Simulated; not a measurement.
# Ca6Ge2O2, r2SCAN: a self-consistent calculation at fixed positions

Program: an electronic-structure code (development build), plane waves with its own PAW datasets. The cell is a known structure type with other elements put in, at an estimated volume. It was generated, and needn't be a real material.

## Input

Lengths are in Å, energies in eV and positions fractional. Keys for the starting density, mixing and convergence are left out.

```yaml
crystal:
  lattice:
    - [0.0, 6.747404, 0.0]
    - [6.747404, 0.0, 0.0]
    - [3.373702, 3.373702, -4.771219]
  atoms:
    - { symbol: Ca, position: [0.25, 0.2318, 0.5] }
    - { symbol: Ca, position: [0.75, 0.7682, 0.5] }
    - { symbol: Ca, position: [0.26433, 0.26433, 0.97134] }
    - { symbol: Ca, position: [0.23567, 0.73567, 0.02866] }
    - { symbol: Ca, position: [0.73567, 0.73567, 0.02866] }
    - { symbol: Ca, position: [0.76433, 0.26433, 0.97134] }
    - { symbol: Ge, position: [0.25, 0.7613, 0.5] }
    - { symbol: Ge, position: [0.75, 0.2387, 0.5] }
    - { symbol: O, position: [0.0, 0.0, 0.0] }
    - { symbol: O, position: [0.5, 0.5, 0.0] }
kpoints:
  mp_grid: { grid: [3, 3, 4], shift: [0.5, 0.5, 0.5] }
magnetization:
  spin_polarized: false
scf:
  occupations: { method: fermi_dirac, width: 0.0546 }
  lower_state_search: "off"
hamiltonian:
  pseudopotentials: { kind: paw }
  xc: r2scan
basis:
  ecutwfc: 500
```

## Result

- Free energy: -20685.1288 eV per cell, -2068.5129 eV per atom (its zero depends on the PAW datasets)
- Energy extrapolated to zero smearing: -20685.1288 eV per cell
- Valence electrons: 100
- k-points at the start of the run: 18
- Spin: not polarised

Electrons near each atom are the smooth valence density's integral over a sphere (radii in Å: Ca 1.40, Ge 1.40, O 0.95). The spheres may overlap, only waves up to 11 Å⁻¹ are summed, and the values aren't ionic charges.

| Atom | Electrons |
|---|---|
| Ca 1 | 8.49 |
| Ca 2 | 8.49 |
| Ca 3 | 8.48 |
| Ca 4 | 8.48 |
| Ca 5 | 8.48 |
| Ca 6 | 8.48 |
| Ge 7 | 12.88 |
| Ge 8 | 12.88 |
| O 9 | 5.69 |
| O 10 | 5.69 |

Long-wave Fourier components of the smooth valence density, as its integral over the cell times exp(-iG·r), in electrons:

| h k l | d, Å | Re | Im |
|---|---|---|---|
| 0 1 0 | 5.509 | 0.72 | 0.00 |
| 0 1 1 | 5.509 | -0.72 | 0.00 |
| 0 0 1 | 4.771 | 1.34 | 0.00 |
| 1 1 1 | 4.771 | 1.79 | 0.00 |
| 1 -1 0 | 4.771 | 1.79 | 0.00 |
| 1 1 0 | 3.374 | 18.3 | 0.00 |
| 1 1 2 | 3.374 | 18.3 | 0.00 |
| 1 -1 1 | 3.374 | 18.3 | 0.00 |
| 1 -1 -1 | 3.374 | 18.3 | 0.00 |
| 0 2 1 | 3.374 | 17.8 | 0.00 |
| 2 0 1 | 3.374 | 18.3 | 0.00 |
| 0 1 2 | 2.877 | 8.32 | 0.00 |
| 0 1 -1 | 2.877 | -8.32 | 0.00 |
| 1 2 1 | 2.877 | -0.20 | 0.00 |

This state isn't known to be the ground state.
